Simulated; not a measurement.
# MnNbF6, PBE0: a self-consistent calculation at fixed positions

Program: an electronic-structure code (development build), plane waves with its own PAW datasets. The cell is strained, with displaced atoms. It was generated, and needn't be a real material.

## Input

Lengths are in Å, energies in eV and positions fractional. Keys for the starting density, mixing and convergence are left out.

```yaml
crystal:
  lattice:
    - [5.392358, -0.00937, 0.122494]
    - [-2.704294, 4.602418, -0.062673]
    - [0.114589, -3.066619, 4.713731]
  atoms:
    - { symbol: Mn, position: [0.496876, 0.984562, 0.503617] }
    - { symbol: Nb, position: [0.994873, 0.982522, 0.991521] }
    - { symbol: F, position: [0.324486, 0.458967, 0.241239] }
    - { symbol: F, position: [0.767694, 0.098861, 0.232878] }
    - { symbol: F, position: [0.134528, 0.904879, 0.242546] }
    - { symbol: F, position: [0.662145, 0.520443, 0.751741] }
    - { symbol: F, position: [0.250235, 0.902127, 0.767567] }
    - { symbol: F, position: [0.858596, 0.093155, 0.751684] }
kpoints:
  mp_grid: { grid: [3, 3, 2], shift: [0, 0, 0] }
magnetization:
  spin_polarized: false
scf:
  occupations: { method: fermi_dirac }
hamiltonian:
  pseudopotentials: { kind: paw }
  xc: pbe0
basis:
  ecutwfc: 420
```

## Result

The hybrid ran on the mesh above. Its free energy and density were then corrected to a 4×5×4 mesh, by adding the change that a PBE run showed between the two meshes.

- Free energy: -13303.9082 eV per cell, -1662.9885 eV per atom (its zero depends on the PAW datasets)
- Valence electrons: 70
- k-points at the start of the run: 10
- Spin: not polarised

Electrons near each atom are the smooth valence density's integral over a sphere (radii in Å: Mn 1.40, Nb 1.40, F 0.96). The spheres may overlap, only waves up to 11 Å⁻¹ are summed, and the values aren't ionic charges.

| Atom | Electrons |
|---|---|
| Mn 1 | 14.37 |
| Nb 2 | 12.18 |
| F 3 | 6.79 |
| F 4 | 6.80 |
| F 5 | 6.77 |
| F 6 | 6.80 |
| F 7 | 6.81 |
| F 8 | 6.76 |

Long-wave Fourier components of the smooth valence density, as the integral over the cell of the density times exp(-iG·r), in electrons:

| h k l | d, Å | Re | Im |
|---|---|---|---|
| 0 0 1 | 4.709 | -1.24 | 0.77 |
| 1 0 0 | 4.462 | -0.75 | -0.08 |
| 0 1 -1 | 4.373 | 0.22 | -0.85 |
| 1 -1 0 | 4.370 | -0.63 | 0.51 |
| 1 -1 1 | 3.961 | 27.0 | -2.34 |
| 0 1 0 | 3.853 | 27.8 | 1.26 |
| 1 0 -1 | 3.811 | 27.6 | 1.22 |
| 1 0 1 | 2.865 | 9.57 | -1.04 |
| 0 1 -2 | 2.801 | 10.3 | 1.97 |
| 1 -1 -1 | 2.761 | 9.13 | -0.52 |
| 2 -1 0 | 2.694 | 3.21 | -0.03 |
| 1 -2 1 | 2.668 | 2.26 | -2.67 |
| 1 1 -1 | 2.660 | 1.62 | 1.51 |
| 1 -1 2 | 2.459 | -4.54 | 0.70 |

This state isn't known to be the ground state. Spin polarisation was switched off, and a magnetic state may lie much lower.
